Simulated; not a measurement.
# Si2Cu4Mg2S8, a composed functional: a self-consistent calculation at fixed positions

Program: an electronic-structure code (development build), plane waves with its own PAW datasets. The cell is a known structure type with other elements put in, at an estimated volume. It was generated, and needn't be a real material.

## Input

Lengths are in Å, energies in eV and positions fractional. Keys for the starting density, mixing and convergence are left out.

```yaml
crystal:
  lattice:
    - [7.529954, 0.0, 0.0]
    - [0.0, 6.435445, 0.0]
    - [0.0, 0.0, 6.160871]
  atoms:
    - { symbol: Si, position: [0.0, 0.3233, 0.0018] }
    - { symbol: Si, position: [0.5, 0.6767, 0.5018] }
    - { symbol: Cu, position: [0.25326, 0.17867, 0.4933] }
    - { symbol: Cu, position: [0.24674, 0.82133, 0.9933] }
    - { symbol: Cu, position: [0.74674, 0.17867, 0.4933] }
    - { symbol: Cu, position: [0.75326, 0.82133, 0.9933] }
    - { symbol: Mg, position: [0.0, 0.6538, 0.505] }
    - { symbol: Mg, position: [0.5, 0.3462, 0.005] }
    - { symbol: S, position: [0.23096, 0.16073, 0.12308] }
    - { symbol: S, position: [0.26904, 0.83927, 0.62308] }
    - { symbol: S, position: [0.76904, 0.16073, 0.12308] }
    - { symbol: S, position: [0.73096, 0.83927, 0.62308] }
    - { symbol: S, position: [0.0, 0.30609, 0.65144] }
    - { symbol: S, position: [0.5, 0.69391, 0.15144] }
    - { symbol: S, position: [0.0, 0.64227, 0.1092] }
    - { symbol: S, position: [0.5, 0.35773, 0.6092] }
kpoints:
  mp_grid: { grid: [3, 3, 3], shift: [0.5, 0.0, 0.5] }
magnetization:
  spin_polarized: false
scf:
  occupations: { method: fermi_dirac }
  lower_state_search: "off"
hamiltonian:
  pseudopotentials: { kind: paw }
  xc: { exchange: { rpbe: 0.14, slater: 0.86 }, correlation: pbesol }
basis:
  ecutwfc: 420
```

## Result

- Free energy: -38089.5646 eV per cell, -2380.5978 eV per atom (its zero depends on the PAW datasets)
- Energy extrapolated to zero smearing: -38089.5645 eV per cell
- Valence electrons: 152
- k-points at the start of the run: 8
- Spin: not polarised

Electrons near each atom are the smooth valence density's integral over a sphere (radii in Å: Si 1.40, Cu 1.40, Mg 1.40, S 1.32). The spheres may overlap, only waves up to 11 Å⁻¹ are summed, and the values aren't ionic charges.

| Atom | Electrons |
|---|---|
| Si 1 | 3.97 |
| Si 2 | 3.97 |
| Cu 3 | 18.77 |
| Cu 4 | 18.77 |
| Cu 5 | 18.77 |
| Cu 6 | 18.77 |
| Mg 7 | 9.15 |
| Mg 8 | 9.15 |
| S 9 | 5.48 |
| S 10 | 5.48 |
| S 11 | 5.48 |
| S 12 | 5.48 |
| S 13 | 5.51 |
| S 14 | 5.51 |
| S 15 | 5.50 |
| S 16 | 5.50 |

Long-wave Fourier components of the smooth valence density, as its integral over the cell times exp(-iG·r), in electrons:

| h k l | d, Å | Re | Im |
|---|---|---|---|
| 0 1 0 | 6.435 | 18.9 | 0.00 |
| 1 1 0 | 4.892 | 0.00 | 7.68 |
| 1 -1 0 | 4.892 | 0.00 | -7.68 |
| 1 0 1 | 4.768 | -7.58 | 0.65 |
| 1 0 -1 | 4.768 | -7.58 | -0.65 |
| 0 1 1 | 4.450 | -2.32 | 42.2 |
| 0 1 -1 | 4.450 | 2.32 | 42.2 |
| 1 1 1 | 3.831 | 6.54 | -0.08 |
| 1 1 -1 | 3.831 | 6.54 | 0.08 |
| 1 -1 1 | 3.831 | 6.54 | -0.08 |
| 1 -1 -1 | 3.831 | 6.54 | 0.08 |
| 2 0 0 | 3.765 | -44.5 | 0.00 |
| 2 1 0 | 3.250 | -47.3 | 0.00 |
| 2 -1 0 | 3.250 | -47.3 | 0.00 |

This state isn't known to be the ground state.
